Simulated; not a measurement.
# RhNdO4CuSm, a composed functional: a self-consistent calculation at fixed positions

Program: an electronic-structure code (development build), plane waves with its own PAW datasets. The cell is a stack of two films. It was generated, and needn't be a real material.

## Input

Lengths are in Å, energies in eV and positions fractional. Keys for the starting density, mixing and convergence are left out.

```yaml
crystal:
  lattice:
    - [3.624699, 0.000187, 0.000804]
    - [0.000313, 6.051092, -0.002089]
    - [0.001475, -0.002297, 6.652332]
  atoms:
    - { symbol: Rh, position: [0.247622, 0.651131, 0.295886], spin: 1.0 }
    - { symbol: Nd, position: [0.74023, 0.120059, 0.296257], spin: -3.0 }
    - { symbol: O, position: [0.230352, 0.306648, 0.11277], spin: 0.0 }
    - { symbol: O, position: [0.774533, 0.794839, 0.098244], spin: 0.0 }
    - { symbol: Cu, position: [0.105008, 0.139538, 0.733977], spin: 1.0 }
    - { symbol: Sm, position: [0.592924, 0.641437, 0.725263], spin: -5.0 }
    - { symbol: O, position: [0.088752, 0.42348, 0.848491], spin: 0.0 }
    - { symbol: O, position: [0.086881, 0.84368, 0.624138], spin: 0.0 }
kpoints:
  mp_grid: { grid: [5, 3, 3], shift: [0.0, 0.0, 0.0] }
magnetization:
  spin_polarized: true
scf:
  occupations: { method: fermi_dirac }
hamiltonian:
  pseudopotentials: { kind: paw }
  xc: { exchange: r2scan, correlation: pbe }
basis:
  ecutwfc: 500
```

## Result

- Free energy: -30921.3404 eV per cell, -3865.1675 eV per atom (its zero depends on the PAW datasets)
- Energy extrapolated to zero smearing: -30921.3001 eV per cell
- Valence electrons: 90
- k-points at the start of the run: 23
- Spin: collinear
- Total spin moment of the cell: about -6.0 μB

Electrons near each atom are the smooth valence density's integral over a sphere (radii in Å: Rh 1.40, Nd 1.40, O 0.95, Cu 1.40, Sm 1.40). The spheres may overlap, only waves up to 11 Å⁻¹ are summed, and the values aren't ionic charges. The spin moments are the program's own, from other spheres that don't overlap.

| Atom | Electrons | Spin moment, μB |
|---|---|---|
| Rh 1 | 15.74 | 1.43 |
| Nd 2 | 11.42 | -3.03 |
| O 3 | 5.51 | 0.40 |
| O 4 | 5.53 | 0.26 |
| Cu 5 | 18.69 | 0.03 |
| Sm 6 | 13.65 | -5.05 |
| O 7 | 5.60 | 0.35 |
| O 8 | 5.69 | 0.08 |

Long-wave Fourier components of the smooth valence density, as its integral over the cell times exp(-iG·r), in electrons:

| h k l | d, Å | Re | Im |
|---|---|---|---|
| 0 0 1 | 6.652 | -3.20 | 7.04 |
| 0 1 0 | 6.051 | -0.07 | 3.62 |
| 0 1 -1 | 4.478 | -11.5 | -8.47 |
| 0 1 1 | 4.475 | 2.16 | -2.75 |
| 1 0 0 | 3.625 | 13.5 | -13.4 |
| 0 0 2 | 3.326 | -38.9 | -5.23 |
| 1 0 1 | 3.183 | 4.00 | 11.8 |
| 1 0 -1 | 3.182 | -2.97 | -7.73 |
| 1 1 0 | 3.110 | 5.55 | -6.58 |
| 1 -1 0 | 3.109 | 15.5 | 18.9 |
| 0 2 0 | 3.026 | -13.9 | -26.3 |
| 0 1 -2 | 2.916 | -4.23 | 9.60 |
| 0 1 2 | 2.914 | 1.82 | -4.31 |
| 1 -1 1 | 2.818 | 11.7 | 30.3 |

This state isn't known to be the ground state. An open f shell has many self-consistent states, and a run often ends in a higher one.
